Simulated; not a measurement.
# Ca4C6Sr2H2, r2SCAN: a self-consistent calculation at fixed positions

Program: an electronic-structure code (development build), plane waves with its own PAW datasets. The cell is a known structure type with other elements put in, then strained and with its atoms displaced. It was generated, and needn't be a real material.

## Input

Lengths are in Å, energies in eV and positions fractional. Keys for the starting density, mixing and convergence are left out.

```yaml
crystal:
  lattice:
    - [7.39187, 0.270636, -0.004566]
    - [0.270636, 7.577168, -0.231996]
    - [-0.00251, -0.127558, 3.910652]
  atoms:
    - { symbol: Ca, position: [0.186611, 0.696231, 0.505839] }
    - { symbol: Ca, position: [0.343693, 0.172442, 0.481944] }
    - { symbol: Ca, position: [0.797738, 0.306262, 0.497296] }
    - { symbol: Ca, position: [0.68894, 0.846604, 0.522343] }
    - { symbol: C, position: [0.645502, 0.150096, 0.01971] }
    - { symbol: C, position: [0.870042, 0.642905, 0.021892] }
    - { symbol: C, position: [0.373273, 0.841688, 0.950238] }
    - { symbol: C, position: [0.138652, 0.371806, 0.96541] }
    - { symbol: C, position: [0.00375, 0.483841, 0.019302] }
    - { symbol: C, position: [0.489633, 0.009169, 0.004264] }
    - { symbol: Sr, position: [0.018383, 0.000275, 0.983127] }
    - { symbol: Sr, position: [0.489109, 0.490888, 0.968535] }
    - { symbol: H, position: [0.011292, 0.965924, 0.550937] }
    - { symbol: H, position: [0.483988, 0.515572, 0.500588] }
kpoints:
  mp_grid: { grid: [3, 3, 5], shift: [0.5, 0.0, 0.5] }
magnetization:
  spin_polarized: false
scf:
  occupations: { method: fermi_dirac }
  lower_state_search: "off"
hamiltonian:
  pseudopotentials: { kind: paw }
  xc: r2scan
basis:
  ecutwfc: 500
```

## Result

- Free energy: -15934.7874 eV per cell, -1138.1991 eV per atom (its zero depends on the PAW datasets)
- Energy extrapolated to zero smearing: -15934.7000 eV per cell
- Valence electrons: 86
- k-points at the start of the run: 23
- Spin: not polarised

Electrons near each atom are the smooth valence density's integral over a sphere (radii in Å: Ca 1.40, C 1.06, Sr 1.40, H 0.66). The spheres may overlap, only waves up to 11 Å⁻¹ are summed, and the values aren't ionic charges.

| Atom | Electrons |
|---|---|
| Ca 1 | 8.50 |
| Ca 2 | 8.54 |
| Ca 3 | 8.49 |
| Ca 4 | 8.44 |
| C 5 | 3.65 |
| C 6 | 3.74 |
| C 7 | 3.66 |
| C 8 | 4.21 |
| C 9 | 4.44 |
| C 10 | 3.88 |
| Sr 11 | 8.38 |
| Sr 12 | 8.32 |
| H 13 | 0.78 |
| H 14 | 0.75 |

Long-wave Fourier components of the smooth valence density, as its integral over the cell times exp(-iG·r), in electrons:

| h k l | d, Å | Re | Im |
|---|---|---|---|
| 0 1 0 | 7.551 | 2.55 | -0.89 |
| 1 0 0 | 7.378 | -2.19 | -0.73 |
| 1 1 0 | 5.478 | 1.44 | 3.51 |
| 1 -1 0 | 5.096 | -3.53 | -1.57 |
| 0 0 1 | 3.905 | 0.69 | 2.75 |
| 0 2 0 | 3.775 | -0.36 | 1.89 |
| 2 0 0 | 3.689 | -0.13 | 0.43 |
| 0 1 -1 | 3.562 | -0.63 | -0.72 |
| 1 2 0 | 3.464 | -8.70 | 0.14 |
| 1 0 1 | 3.454 | 2.37 | -2.24 |
| 1 0 -1 | 3.448 | 0.98 | -1.05 |
| 2 1 0 | 3.413 | 6.78 | -1.73 |
| 0 1 1 | 3.382 | -4.50 | -0.31 |
| 1 -2 0 | 3.267 | 8.83 | -1.62 |

This state isn't known to be the ground state.
